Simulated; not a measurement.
# Cd8, revPBE: a self-consistent calculation at fixed positions

Program: an electronic-structure code (development build), plane waves with its own PAW datasets. The cell is disordered. It was generated, and needn't be a real material.

## Input

Lengths are in Å, energies in eV and positions fractional. Keys for the starting density, mixing and convergence are left out.

```yaml
crystal:
  lattice:
    - [6.926015, 0.415857, 0.243032]
    - [0.745837, 5.414133, 0.760625]
    - [0.083633, -0.317817, 6.00695]
  atoms:
    - { symbol: Cd, position: [0.958315, 0.317222, 0.600138] }
    - { symbol: Cd, position: [0.047337, 0.899658, 0.979272] }
    - { symbol: Cd, position: [0.45822, 0.678697, 0.142311] }
    - { symbol: Cd, position: [0.511082, 0.367419, 0.601302] }
    - { symbol: Cd, position: [0.713509, 0.790062, 0.73442] }
    - { symbol: Cd, position: [0.310062, 0.919199, 0.560849] }
    - { symbol: Cd, position: [0.62835, 0.142719, 0.107246] }
    - { symbol: Cd, position: [0.152934, 0.354437, 0.13543] }
kpoints:
  mp_grid: { grid: [3, 4, 3], shift: [0.5, 0.5, 0.5] }
magnetization:
  spin_polarized: false
scf:
  occupations: { method: fermi_dirac }
  lower_state_search: "off"
hamiltonian:
  pseudopotentials: { kind: paw }
  xc: revpbe
basis:
  ecutwfc: 420
```

## Result

- Free energy: -66081.8092 eV per cell, -8260.2261 eV per atom (its zero depends on the PAW datasets)
- Energy extrapolated to zero smearing: -66081.7516 eV per cell
- Valence electrons: 160
- k-points at the start of the run: 18
- Spin: not polarised

Electrons near each atom are the smooth valence density's integral over a sphere (radii in Å: Cd 1.40). The spheres may overlap, only waves up to 11 Å⁻¹ are summed, and the values aren't ionic charges.

| Atom | Electrons |
|---|---|
| Cd 1 | 18.64 |
| Cd 2 | 18.68 |
| Cd 3 | 18.68 |
| Cd 4 | 18.63 |
| Cd 5 | 18.67 |
| Cd 6 | 18.67 |
| Cd 7 | 18.64 |
| Cd 8 | 18.63 |

Long-wave Fourier components of the smooth valence density, as its integral over the cell times exp(-iG·r), in electrons:

| h k l | d, Å | Re | Im |
|---|---|---|---|
| 1 0 0 | 6.802 | -13.8 | -5.07 |
| 0 0 1 | 5.990 | 7.50 | 9.37 |
| 0 1 0 | 5.391 | 7.45 | -4.85 |
| 1 1 0 | 4.695 | 7.06 | -11.0 |
| 1 0 1 | 4.561 | -9.60 | 9.31 |
| 1 0 -1 | 4.432 | 28.0 | -6.83 |
| 0 1 1 | 4.177 | 0.44 | 20.0 |
| 1 -1 0 | 3.873 | 2.91 | 13.4 |
| 1 1 1 | 3.868 | 13.2 | 23.0 |
| 0 1 -1 | 3.856 | 19.8 | 5.52 |
| 1 1 -1 | 3.544 | -3.31 | 31.8 |
| 2 0 0 | 3.401 | 22.3 | -20.2 |
| 1 -1 -1 | 3.315 | -7.82 | 0.16 |
| 1 -1 1 | 3.193 | 29.2 | 25.8 |

This state isn't known to be the ground state.
